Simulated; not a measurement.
# Ni2Cr4O8, r2SCAN: a self-consistent calculation at fixed positions

Program: an electronic-structure code (development build), plane waves with its own PAW datasets. The cell is a known structure type with other elements put in, then strained and with its atoms displaced. It was generated, and needn't be a real material.

## Input

Lengths are in Å, energies in eV and positions fractional. Keys for the starting density, mixing and convergence are left out.

```yaml
crystal:
  lattice:
    - [-3.137022, 3.09625, 3.870848]
    - [2.960803, -3.163696, 3.78658]
    - [3.196892, 3.223566, -3.923099]
  atoms:
    - { symbol: Ni, position: [0.135074, 0.880989, 0.268928] }
    - { symbol: Ni, position: [0.872764, 0.15519, 0.753368] }
    - { symbol: Cr, position: [0.006374, 0.514099, 0.526602] }
    - { symbol: Cr, position: [0.526874, 0.497935, 0.503951] }
    - { symbol: Cr, position: [0.52624, 0.543246, 0.038238] }
    - { symbol: Cr, position: [0.514948, 0.004804, 0.009531] }
    - { symbol: O, position: [0.68524, 0.242721, 0.474967] }
    - { symbol: O, position: [0.247821, 0.264836, 0.521981] }
    - { symbol: O, position: [0.276691, 0.257155, 0.042159] }
    - { symbol: O, position: [0.239875, 0.706136, 0.947551] }
    - { symbol: O, position: [0.277084, 0.708546, 0.497643] }
    - { symbol: O, position: [0.715427, 0.259372, 0.018539] }
    - { symbol: O, position: [0.727834, 0.745604, 0.959996] }
    - { symbol: O, position: [0.771856, 0.705177, 0.47872] }
kpoints:
  mp_grid: { grid: [4, 4, 4], shift: [0.0, 0.0, 0.0] }
magnetization:
  spin_polarized: false
scf:
  occupations: { method: fermi_dirac }
  lower_state_search: "off"
hamiltonian:
  pseudopotentials: { kind: paw }
  xc: r2scan
basis:
  ecutwfc: 500
```

## Result

- Free energy: -29766.5992 eV per cell, -2126.1857 eV per atom (its zero depends on the PAW datasets)
- Energy extrapolated to zero smearing: -29766.2885 eV per cell
- Valence electrons: 140
- k-points at the start of the run: 36
- Spin: not polarised

Electrons near each atom are the smooth valence density's integral over a sphere (radii in Å: Ni 1.38, Cr 1.40, O 0.95). The spheres may overlap, only waves up to 11 Å⁻¹ are summed, and the values aren't ionic charges.

| Atom | Electrons |
|---|---|
| Ni 1 | 17.75 |
| Ni 2 | 17.56 |
| Cr 3 | 14.10 |
| Cr 4 | 14.41 |
| Cr 5 | 13.81 |
| Cr 6 | 14.24 |
| O 7 | 5.77 |
| O 8 | 5.68 |
| O 9 | 5.66 |
| O 10 | 5.74 |
| O 11 | 5.69 |
| O 12 | 5.77 |
| O 13 | 5.72 |
| O 14 | 5.78 |

Long-wave Fourier components of the smooth valence density, as the integral over the cell of the density times exp(-iG·r), in electrons:

| h k l | d, Å | Re | Im |
|---|---|---|---|
| 0 1 -1 | 4.912 | 3.59 | 3.33 |
| 1 0 -1 | 4.903 | -3.03 | -2.50 |
| 1 0 0 | 4.833 | -5.95 | 3.32 |
| 0 1 0 | 4.692 | -7.33 | 0.67 |
| 0 0 1 | 4.449 | -2.18 | -0.94 |
| 1 -1 0 | 4.367 | -3.11 | -2.58 |
| 1 1 -1 | 3.825 | -2.60 | 0.63 |
| 1 -1 1 | 3.159 | -28.5 | 0.69 |
| 1 -1 -1 | 3.076 | 27.5 | 12.0 |
| 1 1 -2 | 2.966 | -26.6 | -1.58 |
| 2 0 -1 | 2.907 | 26.2 | -0.49 |
| 0 2 -1 | 2.849 | -26.7 | 3.57 |
| 1 1 0 | 2.840 | 24.7 | -2.23 |
| 0 1 -2 | 2.687 | -26.8 | -4.09 |

This state isn't known to be the ground state. Spin polarisation was switched off, and a magnetic state may lie much lower.
